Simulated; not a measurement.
# CuEuLi2O2, PBE: a self-consistent calculation at fixed positions

Program: an electronic-structure code (development build), plane waves with its own PAW datasets. The cell is a known structure type with other elements put in, at an estimated volume. It was generated, and needn't be a real material.

## Input

Lengths are in Å, energies in eV and positions fractional. Keys for the starting density, mixing and convergence are left out.

```yaml
crystal:
  lattice:
    - [0.0, 3.97030934, 0.0]
    - [3.97030934, 0.0, 0.0]
    - [1.98515517, 1.98515517, -4.99660779]
  atoms:
    - { symbol: Cu, position: [0.0, 0.0, 0.0], spin: 1.0 }
    - { symbol: Eu, position: [0.581, 0.581, 0.838], spin: -7.0 }
    - { symbol: Li, position: [0.266, 0.766, 0.468] }
    - { symbol: Li, position: [0.766, 0.266, 0.468] }
    - { symbol: O, position: [0.833, 0.833, 0.334] }
    - { symbol: O, position: [0.159, 0.159, 0.682] }
kpoints:
  mp_grid: { grid: [5, 5, 4], shift: [0.5, 0.5, 0.5] }
magnetization:
  spin_polarized: true
scf:
  occupations: { method: fermi_dirac }
hamiltonian:
  pseudopotentials: { kind: paw }
  xc: pbe
basis:
  ecutwfc: 420
```

## Result

- Free energy: -16937.0236 eV per cell, -2822.8373 eV per atom (its zero depends on the PAW datasets)
- Energy extrapolated to zero smearing: -16936.9980 eV per cell
- Valence electrons: 54
- k-points at the start of the run: 30
- Spin: collinear
- Total spin moment of the cell: about -8.0 μB

Electrons near each atom are the smooth valence density's integral over a sphere (radii in Å: Cu 1.40, Eu 1.40, Li 1.40, O 0.95). The spheres may overlap, only waves up to 11 Å⁻¹ are summed, and the values aren't ionic charges. The spin moments are the program's own, from other spheres that don't overlap.

| Atom | Electrons | Spin moment, μB |
|---|---|---|
| Cu 1 | 20.52 | -0.01 |
| Eu 2 | 14.95 | -6.80 |
| Li 3 | 3.07 | -0.02 |
| Li 4 | 3.07 | -0.02 |
| O 5 | 5.78 | -0.03 |
| O 6 | 5.82 | -0.02 |

Long-wave Fourier components of the smooth valence density, as its integral over the cell times exp(-iG·r), in electrons:

| h k l | d, Å | Re | Im |
|---|---|---|---|
| 0 0 1 | 4.997 | 14.4 | 10.7 |
| 0 1 0 | 3.690 | 11.0 | 5.75 |
| 0 1 1 | 3.690 | 11.0 | -5.75 |
| 1 0 0 | 3.690 | 11.0 | 5.75 |
| 1 0 1 | 3.690 | 11.0 | -5.75 |
| 1 1 1 | 2.807 | 28.2 | 0.00 |
| 1 -1 0 | 2.807 | 28.2 | 0.00 |
| 0 1 2 | 2.552 | 5.06 | -7.76 |
| 1 0 2 | 2.552 | 5.06 | -7.76 |
| 0 1 -1 | 2.552 | 5.06 | 7.76 |
| 1 0 -1 | 2.552 | 5.06 | 7.76 |
| 0 0 2 | 2.498 | 8.42 | 9.16 |
| 1 1 2 | 2.448 | 16.8 | 7.64 |
| 1 -1 1 | 2.448 | 16.8 | 7.64 |

This state isn't known to be the ground state.
